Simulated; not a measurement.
# S4Ge4, PBE: a self-consistent calculation at fixed positions

Program: an electronic-structure code (development build), plane waves with its own PAW datasets. The cell is a slab in vacuum. It was generated, and needn't be a real material.

## Input

Lengths are in Å, energies in eV and positions fractional. Keys for the starting density, mixing and convergence are left out.

```yaml
crystal:
  lattice:
    - [4.358792, 0.0, 0.0]
    - [-0.013965, -3.699883, 0.0]
    - [0.0, 0.0, 19.652811]
  atoms:
    - { symbol: S, position: [0.49178, 0.257128, 0.193608] }
    - { symbol: S, position: [0.02579, 0.770089, 0.082925] }
    - { symbol: S, position: [0.002773, 0.241554, 0.464657] }
    - { symbol: S, position: [0.478883, 0.76419, 0.352142] }
    - { symbol: Ge, position: [0.112792, 0.251843, 0.335719] }
    - { symbol: Ge, position: [0.68124, 0.753408, 0.479692] }
    - { symbol: Ge, position: [0.38449, 0.25031, 0.064507] }
    - { symbol: Ge, position: [0.879413, 0.768453, 0.211821] }
kpoints:
  mp_grid: { grid: [4, 5, 1], shift: [0.5, 0.0, 0.0] }
magnetization:
  spin_polarized: false
scf:
  occupations: { method: fermi_dirac }
  lower_state_search: "off"
hamiltonian:
  pseudopotentials: { kind: paw }
  xc: pbe
basis:
  ecutwfc: 420
```

## Result

- Free energy: -20789.7596 eV per cell, -2598.7199 eV per atom (its zero depends on the PAW datasets)
- Energy extrapolated to zero smearing: -20789.7592 eV per cell
- Valence electrons: 80
- k-points at the start of the run: 10
- Spin: not polarised

Electrons near each atom are the smooth valence density's integral over a sphere (radii in Å: S 1.32, Ge 1.40). The spheres may overlap, only waves up to 11 Å⁻¹ are summed, and the values aren't ionic charges.

| Atom | Electrons |
|---|---|
| S 1 | 5.26 |
| S 2 | 5.28 |
| S 3 | 5.36 |
| S 4 | 5.27 |
| Ge 5 | 12.63 |
| Ge 6 | 12.75 |
| Ge 7 | 12.62 |
| Ge 8 | 12.54 |

Long-wave Fourier components of the smooth valence density, as its integral over the cell times exp(-iG·r), in electrons:

| h k l | d, Å | Re | Im |
|---|---|---|---|
| 0 0 1 | 19.653 | -6.93 | -47.0 |
| 0 0 2 | 9.826 | 5.98 | -1.42 |
| 0 0 3 | 6.551 | -6.64 | -15.1 |
| 0 0 4 | 4.913 | 7.64 | -4.73 |
| 1 0 0 | 4.359 | 3.51 | 1.72 |
| 1 0 1 | 4.255 | -6.27 | -18.8 |
| 1 0 -1 | 4.255 | -3.55 | -4.25 |
| 1 0 2 | 3.984 | -10.2 | 6.99 |
| 1 0 -2 | 3.984 | -13.8 | -4.47 |
| 0 0 5 | 3.931 | -9.16 | -11.3 |
| 0 1 0 | 3.700 | 2.09 | -0.09 |
| 0 1 1 | 3.636 | -1.16 | -10.6 |
| 0 1 -1 | 3.636 | 1.29 | -7.73 |
| 1 0 3 | 3.629 | -7.84 | -14.5 |

This state isn't known to be the ground state.
